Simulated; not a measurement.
# Nd2Fe2Si4, PBE: a self-consistent calculation at fixed positions

Program: an electronic-structure code (development build), plane waves with its own PAW datasets. The cell is strained, with displaced atoms. It was generated, and needn't be a real material.

## Input

Lengths are in Å, energies in eV and positions fractional. Keys for the starting density, mixing and convergence are left out.

```yaml
crystal:
  lattice:
    - [4.138082, -0.005613, 0.019188]
    - [2.080686, -8.573517, -0.121911]
    - [-0.01883, -0.062203, -4.069224]
  atoms:
    - { symbol: Nd, position: [0.119682, 0.805536, 0.685725] }
    - { symbol: Nd, position: [0.87269, 0.210811, 0.171649] }
    - { symbol: Fe, position: [0.723555, 0.501463, 0.780409] }
    - { symbol: Fe, position: [0.268228, 0.491721, 0.265476] }
    - { symbol: Si, position: [0.414541, 0.075413, 0.779418] }
    - { symbol: Si, position: [0.551676, 0.898933, 0.285426] }
    - { symbol: Si, position: [0.290597, 0.36914, 0.73066] }
    - { symbol: Si, position: [0.646357, 0.639999, 0.238506] }
kpoints:
  mp_grid: { grid: [5, 2, 5], shift: [0.0, 0.5, 0.5] }
magnetization:
  spin_polarized: true
scf:
  occupations: { method: gaussian, width: 0.0124 }
hamiltonian:
  pseudopotentials: { kind: paw }
  xc: pbe
basis:
  ecutwfc: 420
```

## Result

- Free energy: -26169.3453 eV per cell, -3271.1682 eV per atom (its zero depends on the PAW datasets)
- Energy extrapolated to zero smearing: -26169.3449 eV per cell
- Valence electrons: 76
- k-points at the start of the run: 25
- Spin: collinear
- Total spin moment of the cell: about 5.1 μB

Electrons near each atom are the smooth valence density's integral over a sphere (radii in Å: Nd 1.40, Fe 1.40, Si 1.40). The spheres may overlap, only waves up to 11 Å⁻¹ are summed, and the values aren't ionic charges. The spin moments are the program's own, from other spheres that don't overlap.

| Atom | Electrons | Spin moment, μB |
|---|---|---|
| Nd 1 | 11.66 | 3.07 |
| Nd 2 | 11.60 | 3.12 |
| Fe 3 | 15.93 | -0.85 |
| Fe 4 | 15.97 | -0.76 |
| Si 5 | 3.42 | 0.00 |
| Si 6 | 3.61 | 0.00 |
| Si 7 | 3.80 | 0.02 |
| Si 8 | 3.82 | 0.02 |

Long-wave Fourier components of the smooth valence density, as the integral over the cell of the density times exp(-iG·r), in electrons:

| h k l | d, Å | Re | Im |
|---|---|---|---|
| 0 1 0 | 8.568 | -21.9 | -0.42 |
| 0 2 0 | 4.284 | 12.8 | 3.14 |
| 0 0 1 | 4.068 | 1.77 | 0.18 |
| 1 1 0 | 4.025 | 13.2 | -1.31 |
| 1 0 0 | 4.020 | 3.68 | -0.55 |
| 0 1 1 | 3.719 | -11.8 | -5.88 |
| 0 1 -1 | 3.632 | 9.07 | -7.89 |
| 1 2 0 | 3.356 | -4.25 | -0.13 |
| 1 -1 0 | 3.346 | -1.50 | 0.11 |
| 0 2 1 | 2.996 | -5.01 | -3.11 |
| 0 2 -1 | 2.906 | 5.44 | -4.59 |
| 1 0 -1 | 2.883 | 11.7 | 6.73 |
| 1 1 -1 | 2.864 | -14.0 | -6.91 |
| 1 1 1 | 2.858 | 15.4 | -4.83 |

This state isn't known to be the ground state. An open f shell has many self-consistent states, and a run often ends in a higher one.
